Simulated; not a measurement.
# Hg8O4Cl4, PBE: a self-consistent calculation at fixed positions

Program: an electronic-structure code (development build), plane waves with its own PAW datasets. The cell matches entry 9012342 of the Crystallography Open Database, at 1.003 times its volume per atom.

## Input

Lengths are in Å, energies in eV and positions fractional. Keys for the starting density, mixing and convergence are left out.

```yaml
crystal:
  lattice:
    - [0.0, 5.909389, 0.0]
    - [5.981956, -2.954695, 0.0]
    - [2.546322, 0.0, -9.126063]
  atoms:
    - { symbol: Hg, position: [0.5, 0.5, 0.0] }
    - { symbol: Hg, position: [0.0, 0.5, 0.5] }
    - { symbol: Hg, position: [0.5908, 0.0, 0.75] }
    - { symbol: Hg, position: [0.4092, 0.0, 0.25] }
    - { symbol: Hg, position: [0.1455, 0.9024, 0.8964] }
    - { symbol: Hg, position: [0.2431, 0.0976, 0.6036] }
    - { symbol: Hg, position: [0.8545, 0.0976, 0.1036] }
    - { symbol: Hg, position: [0.7569, 0.9024, 0.3964] }
    - { symbol: O, position: [0.255, 0.1586, 0.0609] }
    - { symbol: O, position: [0.0964, 0.8414, 0.4391] }
    - { symbol: O, position: [0.745, 0.8414, 0.9391] }
    - { symbol: O, position: [0.9036, 0.1586, 0.5609] }
    - { symbol: Cl, position: [0.4875, 0.3884, 0.3553] }
    - { symbol: Cl, position: [0.0991, 0.6116, 0.1447] }
    - { symbol: Cl, position: [0.5125, 0.6116, 0.6447] }
    - { symbol: Cl, position: [0.9009, 0.3884, 0.8553] }
kpoints:
  mp_grid: { grid: [4, 3, 2], shift: [0.0, 0.0, 0.0] }
magnetization:
  spin_polarized: false
scf:
  occupations: { method: fermi_dirac }
  lower_state_search: "off"
hamiltonian:
  pseudopotentials: { kind: paw }
  xc: pbe
basis:
  ecutwfc: 420
```

## Result

- Free energy: -117091.7077 eV per cell, -7318.2317 eV per atom (its zero depends on the PAW datasets)
- Energy extrapolated to zero smearing: -117091.7077 eV per cell
- Valence electrons: 212
- k-points at the start of the run: 14
- Spin: not polarised

Electrons near each atom are the smooth valence density's integral over a sphere (radii in Å: Hg 1.40, O 0.95, Cl 1.28). The spheres may overlap, only waves up to 11 Å⁻¹ are summed, and the values aren't ionic charges.

| Atom | Electrons |
|---|---|
| Hg 1 | 18.70 |
| Hg 2 | 18.70 |
| Hg 3 | 18.58 |
| Hg 4 | 18.58 |
| Hg 5 | 18.56 |
| Hg 6 | 18.56 |
| Hg 7 | 18.56 |
| Hg 8 | 18.56 |
| O 9 | 5.60 |
| O 10 | 5.60 |
| O 11 | 5.60 |
| O 12 | 5.60 |
| Cl 13 | 6.18 |
| Cl 14 | 6.18 |
| Cl 15 | 6.18 |
| Cl 16 | 6.18 |

Long-wave Fourier components of the smooth valence density, as its integral over the cell times exp(-iG·r), in electrons:

| h k l | d, Å | Re | Im |
|---|---|---|---|
| 0 1 0 | 5.762 | 50.8 | 0.00 |
| 1 0 0 | 5.258 | 0.13 | 0.00 |
| 1 -1 0 | 5.258 | 0.13 | 0.00 |
| 1 -1 -1 | 4.819 | 8.36 | 0.00 |
| 1 0 1 | 4.819 | -8.36 | 0.00 |
| 0 0 2 | 4.563 | 26.8 | 0.00 |
| 1 0 -1 | 4.332 | -20.0 | 0.00 |
| 1 -1 1 | 4.332 | 20.0 | 0.00 |
| 0 1 2 | 4.163 | -70.0 | 0.00 |
| 1 0 2 | 3.677 | 22.1 | 0.00 |
| 1 -1 -2 | 3.677 | 22.1 | 0.00 |
| 1 -2 -1 | 3.278 | -52.4 | 0.00 |
| 1 1 1 | 3.278 | 52.4 | 0.00 |
| 1 0 -2 | 3.254 | 44.5 | 0.00 |

This state isn't known to be the ground state.
